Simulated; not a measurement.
# Ni4Sb4Sr2, PBE: a self-consistent calculation at fixed positions

Program: an electronic-structure code (development build), plane waves with its own PAW datasets. The cell is a crystal's, with a point defect. It was generated, and needn't be a real material.

## Input

Lengths are in Å, energies in eV and positions fractional. Keys for the starting density, mixing and convergence are left out.

```yaml
crystal:
  lattice:
    - [-2.164528, 2.259844, 5.387371]
    - [4.345065, -0.027042, 0.017819]
    - [2.110443, 6.586935, -5.330041]
  atoms:
    - { symbol: Ni, position: [0.095128, 0.259249, 0.652964] }
    - { symbol: Ni, position: [0.610039, 0.244369, 0.127446] }
    - { symbol: Sb, position: [0.336756, 0.764192, 0.890672] }
    - { symbol: Ni, position: [0.896486, 0.747283, 0.363215] }
    - { symbol: Sr, position: [0.940401, 0.924575, 0.014018] }
    - { symbol: Sr, position: [0.511187, 0.068892, 0.501919] }
    - { symbol: Sb, position: [0.091401, 0.405508, 0.306533] }
    - { symbol: Ni, position: [0.613917, 0.454462, 0.819065] }
    - { symbol: Sb, position: [0.420349, 0.601051, 0.157592] }
    - { symbol: Sb, position: [0.91891, 0.633966, 0.672397] }
kpoints:
  mp_grid: { grid: [3, 5, 3], shift: [0.0, 0.5, 0.0] }
magnetization:
  spin_polarized: false
scf:
  occupations: { method: fermi_dirac }
  lower_state_search: "off"
hamiltonian:
  pseudopotentials: { kind: paw }
  xc: pbe
basis:
  ecutwfc: 420
```

## Result

- Free energy: -56383.2430 eV per cell, -5638.3243 eV per atom (its zero depends on the PAW datasets)
- Energy extrapolated to zero smearing: -56383.1635 eV per cell
- Valence electrons: 152
- k-points at the start of the run: 23
- Spin: not polarised

Electrons near each atom are the smooth valence density's integral over a sphere (radii in Å: Ni 1.38, Sb 1.40, Sr 1.40). The spheres may overlap, only waves up to 11 Å⁻¹ are summed, and the values aren't ionic charges.

| Atom | Electrons |
|---|---|
| Ni 1 | 17.63 |
| Ni 2 | 17.69 |
| Sb 3 | 13.60 |
| Ni 4 | 17.60 |
| Sr 5 | 8.18 |
| Sr 6 | 8.07 |
| Sb 7 | 13.36 |
| Ni 8 | 17.54 |
| Sb 9 | 13.78 |
| Sb 10 | 13.52 |

Long-wave Fourier components of the smooth valence density, as the integral over the cell of the density times exp(-iG·r), in electrons:

| h k l | d, Å | Re | Im |
|---|---|---|---|
| 0 0 1 | 8.145 | 5.02 | 0.16 |
| 1 0 0 | 5.608 | 5.17 | 8.05 |
| 1 0 -1 | 5.381 | -38.6 | -2.22 |
| 1 0 1 | 4.110 | -30.4 | 4.07 |
| 0 0 2 | 4.072 | -22.3 | -5.33 |
| 0 1 0 | 4.040 | -28.3 | -0.08 |
| 1 -1 -1 | 4.017 | -11.8 | -6.38 |
| 1 -1 0 | 3.854 | 3.66 | -12.3 |
| 1 0 -2 | 3.851 | -5.88 | -4.40 |
| 0 1 1 | 3.828 | 0.37 | -3.10 |
| 0 1 -1 | 3.442 | -6.09 | 5.81 |
| 1 -1 -2 | 3.395 | -19.2 | -3.98 |
| 1 -1 1 | 3.119 | -0.53 | 4.21 |
| 0 1 2 | 3.080 | -2.71 | 2.18 |

This state isn't known to be the ground state. Spin polarisation was switched off, and a magnetic state may lie much lower.
